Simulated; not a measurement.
# Se3Bi6O6, PBE: a self-consistent calculation at fixed positions

Program: an electronic-structure code (development build), plane waves with its own PAW datasets. The cell is a slab in vacuum. It was generated, and needn't be a real material.

## Input

Lengths are in Å, energies in eV and positions fractional. Keys for the starting density, mixing and convergence are left out.

```yaml
crystal:
  lattice:
    - [6.6484, 0.0, 0.0]
    - [-1.160359, -3.66669, 0.0]
    - [0.0, 0.0, 18.820178]
  atoms:
    - { symbol: Se, position: [0.166131, 0.057128, 0.153313] }
    - { symbol: Se, position: [0.371573, 0.162999, 0.343212] }
    - { symbol: Se, position: [0.566532, 0.224552, 0.529063] }
    - { symbol: Bi, position: [0.326511, 0.643758, 0.032876] }
    - { symbol: Bi, position: [0.525583, 0.733553, 0.214396] }
    - { symbol: Bi, position: [0.746873, 0.814494, 0.403805] }
    - { symbol: Bi, position: [0.80671, 0.39039, 0.084421] }
    - { symbol: Bi, position: [0.998764, 0.469391, 0.27647] }
    - { symbol: Bi, position: [0.192504, 0.540996, 0.468093] }
    - { symbol: O, position: [0.048407, 0.020019, 0.059482] }
    - { symbol: O, position: [0.263694, 0.09446, 0.248592] }
    - { symbol: O, position: [0.459344, 0.180327, 0.43383] }
    - { symbol: O, position: [0.181168, 0.593975, 0.150501] }
    - { symbol: O, position: [0.363247, 0.632809, 0.338483] }
    - { symbol: O, position: [0.568386, 0.727563, 0.525783] }
kpoints:
  mp_grid: { grid: [3, 5, 1], shift: [0.0, 0.0, 0.0] }
magnetization:
  spin_polarized: false
scf:
  occupations: { method: fermi_dirac }
  lower_state_search: "off"
hamiltonian:
  pseudopotentials: { kind: paw }
  xc: pbe
basis:
  ecutwfc: 420
```

## Result

- Free energy: -94172.5481 eV per cell, -6278.1699 eV per atom (its zero depends on the PAW datasets)
- Energy extrapolated to zero smearing: -94172.4385 eV per cell
- Valence electrons: 174
- k-points at the start of the run: 8
- Spin: not polarised

Electrons near each atom are the smooth valence density's integral over a sphere (radii in Å: Se 1.40, Bi 1.40, O 0.95). The spheres may overlap, only waves up to 11 Å⁻¹ are summed, and the values aren't ionic charges.

| Atom | Electrons |
|---|---|
| Se 1 | 16.01 |
| Se 2 | 16.14 |
| Se 3 | 15.41 |
| Bi 4 | 12.65 |
| Bi 5 | 12.67 |
| Bi 6 | 12.68 |
| Bi 7 | 12.66 |
| Bi 8 | 12.68 |
| Bi 9 | 12.61 |
| O 10 | 5.61 |
| O 11 | 5.77 |
| O 12 | 5.79 |
| O 13 | 5.78 |
| O 14 | 5.75 |
| O 15 | 5.69 |

Long-wave Fourier components of the smooth valence density, as its integral over the cell times exp(-iG·r), in electrons:

| h k l | d, Å | Re | Im |
|---|---|---|---|
| 0 0 1 | 18.820 | -19.2 | -93.3 |
| 0 0 2 | 9.410 | 18.0 | -8.41 |
| 1 0 0 | 6.339 | -19.7 | -28.8 |
| 0 0 3 | 6.273 | -15.4 | -21.5 |
| 1 0 1 | 6.007 | 5.69 | -10.5 |
| 1 0 -1 | 6.007 | 53.5 | -8.45 |
| 1 0 2 | 5.257 | -14.3 | -2.74 |
| 1 0 -2 | 5.257 | -12.4 | 22.9 |
| 0 0 4 | 4.705 | 9.35 | -14.4 |
| 1 0 3 | 4.459 | 2.23 | -13.1 |
| 1 0 -3 | 4.459 | 1.68 | 8.07 |
| 1 0 4 | 3.778 | -5.41 | 1.53 |
| 1 0 -4 | 3.778 | -15.6 | -6.73 |
| 0 0 5 | 3.764 | -10.2 | 0.15 |

This state isn't known to be the ground state.
